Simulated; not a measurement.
# Ge6Mg10, r2SCAN: a self-consistent calculation at fixed positions

Program: an electronic-structure code (development build), plane waves with its own PAW datasets. The cell is a known structure type with other elements put in, at an estimated volume. It was generated, and needn't be a real material.

## Input

Lengths are in Å, energies in eV and positions fractional. Keys for the starting density, mixing and convergence are left out.

```yaml
crystal:
  lattice:
    - [3.811973, 6.602527, 0.0]
    - [-3.811973, 6.602527, 0.0]
    - [0.0, 0.0, 5.283252]
  atoms:
    - { symbol: Ge, position: [0.6, 0.4, 0.25] }
    - { symbol: Ge, position: [0.6, 0.0, 0.75] }
    - { symbol: Ge, position: [0.0, 0.6, 0.25] }
    - { symbol: Ge, position: [0.4, 0.6, 0.75] }
    - { symbol: Ge, position: [0.4, 0.0, 0.25] }
    - { symbol: Ge, position: [0.0, 0.4, 0.75] }
    - { symbol: Mg, position: [0.3333, 0.3334, 0.0] }
    - { symbol: Mg, position: [0.6666, 0.6667, 0.5] }
    - { symbol: Mg, position: [0.6667, 0.6666, 0.0] }
    - { symbol: Mg, position: [0.3334, 0.3333, 0.5] }
    - { symbol: Mg, position: [0.23, 0.77, 0.25] }
    - { symbol: Mg, position: [0.23, 0.0, 0.75] }
    - { symbol: Mg, position: [0.0, 0.23, 0.25] }
    - { symbol: Mg, position: [0.77, 0.23, 0.75] }
    - { symbol: Mg, position: [0.77, 0.0, 0.25] }
    - { symbol: Mg, position: [0.0, 0.77, 0.75] }
kpoints:
  mp_grid: { grid: [3, 3, 4], shift: [0.0, 0.0, 0.5] }
magnetization:
  spin_polarized: false
scf:
  occupations: { method: fermi_dirac, width: 0.0195 }
  lower_state_search: "off"
hamiltonian:
  pseudopotentials: { kind: paw }
  xc: r2scan
basis:
  ecutwfc: 500
```

## Result

- Free energy: -45082.2396 eV per cell, -2817.6400 eV per atom (its zero depends on the PAW datasets)
- Energy extrapolated to zero smearing: -45082.2346 eV per cell
- Valence electrons: 184
- k-points at the start of the run: 12
- Spin: not polarised

Electrons near each atom are the smooth valence density's integral over a sphere (radii in Å: Ge 1.40, Mg 1.40). The spheres may overlap, only waves up to 11 Å⁻¹ are summed, and the values aren't ionic charges.

| Atom | Electrons |
|---|---|
| Ge 1 | 13.19 |
| Ge 2 | 13.19 |
| Ge 3 | 13.19 |
| Ge 4 | 13.19 |
| Ge 5 | 13.19 |
| Ge 6 | 13.19 |
| Mg 7 | 9.32 |
| Mg 8 | 9.32 |
| Mg 9 | 9.32 |
| Mg 10 | 9.32 |
| Mg 11 | 9.08 |
| Mg 12 | 9.08 |
| Mg 13 | 9.08 |
| Mg 14 | 9.08 |
| Mg 15 | 9.08 |
| Mg 16 | 9.08 |

Long-wave Fourier components of the smooth valence density, as its integral over the cell times exp(-iG·r), in electrons:

| h k l | d, Å | Re | Im |
|---|---|---|---|
| 0 1 0 | 6.603 | -11.3 | 0.00 |
| 1 0 0 | 6.603 | -11.3 | 0.00 |
| 1 1 0 | 6.603 | -11.3 | 0.00 |
| 1 -1 0 | 3.812 | -8.51 | 0.00 |
| 1 2 0 | 3.812 | -8.51 | 0.00 |
| 2 1 0 | 3.812 | -8.51 | 0.00 |
| 0 2 0 | 3.301 | 4.51 | 0.00 |
| 2 0 0 | 3.301 | 4.51 | 0.00 |
| 2 2 0 | 3.301 | 4.49 | 0.00 |
| 1 -1 1 | 3.091 | -17.3 | 0.00 |
| 1 -1 -1 | 3.091 | 17.3 | 0.00 |
| 1 2 1 | 3.091 | -17.3 | 0.00 |
| 1 2 -1 | 3.091 | 17.3 | 0.00 |
| 2 1 1 | 3.091 | 17.3 | 0.00 |

This state isn't known to be the ground state.
